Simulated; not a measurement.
# PTiHf, a composed functional: a self-consistent calculation at fixed positions

Program: an electronic-structure code (development build), plane waves with its own PAW datasets. The cell is a known structure type with other elements put in, at an estimated volume. It was generated, and needn't be a real material.

## Input

Lengths are in Å, energies in eV and positions fractional. Keys for the starting density, mixing and convergence are left out.

```yaml
crystal:
  lattice:
    - [1.945811, 3.370242, 0.0]
    - [-1.945811, 3.370242, 0.0]
    - [0.0, 0.0, 6.310183]
  atoms:
    - { symbol: P, position: [0.3333, 0.3334, 0.226] }
    - { symbol: Ti, position: [0.3333, 0.3334, 0.631], spin: 1.0 }
    - { symbol: Hf, position: [0.0, 0.0, 0.0] }
kpoints:
  mp_grid: { grid: [5, 5, 3], shift: [0, 0, 0] }
magnetization:
  spin_polarized: true
scf:
  occupations: { method: fermi_dirac, width: 0.1432 }
hamiltonian:
  pseudopotentials: { kind: paw }
  xc:
    exchange: pbe
    correlation: pbe
    exx: { coeff: 0.423, omega: 0.305 }
basis:
  ecutwfc: 420
```

## Result

- Free energy: -18977.2056 eV per cell, -6325.7352 eV per atom (its zero depends on the PAW datasets)
- Energy extrapolated to zero smearing: -18977.1501 eV per cell
- Valence electrons: 43
- k-points at the start of the run: 24
- Spin: collinear
- Total spin moment of the cell: about 1.6 μB

Electrons near each atom are the smooth valence density's integral over a sphere (radii in Å: P 1.39, Ti 1.40, Hf 1.40). The spheres may overlap, only waves up to 11 Å⁻¹ are summed, and the values aren't ionic charges. The spin moments are the program's own, from other spheres that don't overlap.

| Atom | Electrons | Spin moment, μB |
|---|---|---|
| P 1 | 4.62 | -0.01 |
| Ti 2 | 10.46 | 1.39 |
| Hf 3 | 23.67 | 0.00 |

Long-wave Fourier components of the smooth valence density, as its integral over the cell times exp(-iG·r), in electrons:

| h k l | d, Å | Re | Im |
|---|---|---|---|
| 0 0 1 | 6.310 | 16.8 | 3.63 |
| 0 1 0 | 3.370 | 13.4 | -8.73 |
| 1 0 0 | 3.370 | 13.5 | -8.73 |
| 1 1 0 | 3.370 | 13.5 | 8.73 |
| 0 0 2 | 3.155 | 15.1 | -8.09 |
| 0 1 1 | 2.973 | 22.4 | 2.27 |
| 0 1 -1 | 2.973 | 16.4 | 5.71 |
| 1 0 1 | 2.973 | 22.4 | 2.27 |
| 1 0 -1 | 2.973 | 16.4 | 5.71 |
| 1 1 1 | 2.973 | 16.4 | -5.71 |
| 1 1 -1 | 2.973 | 22.4 | -2.27 |
| 0 1 2 | 2.303 | 9.37 | 3.85 |
| 0 1 -2 | 2.303 | 19.8 | -2.05 |
| 1 0 2 | 2.303 | 9.37 | 3.85 |

This state isn't known to be the ground state.
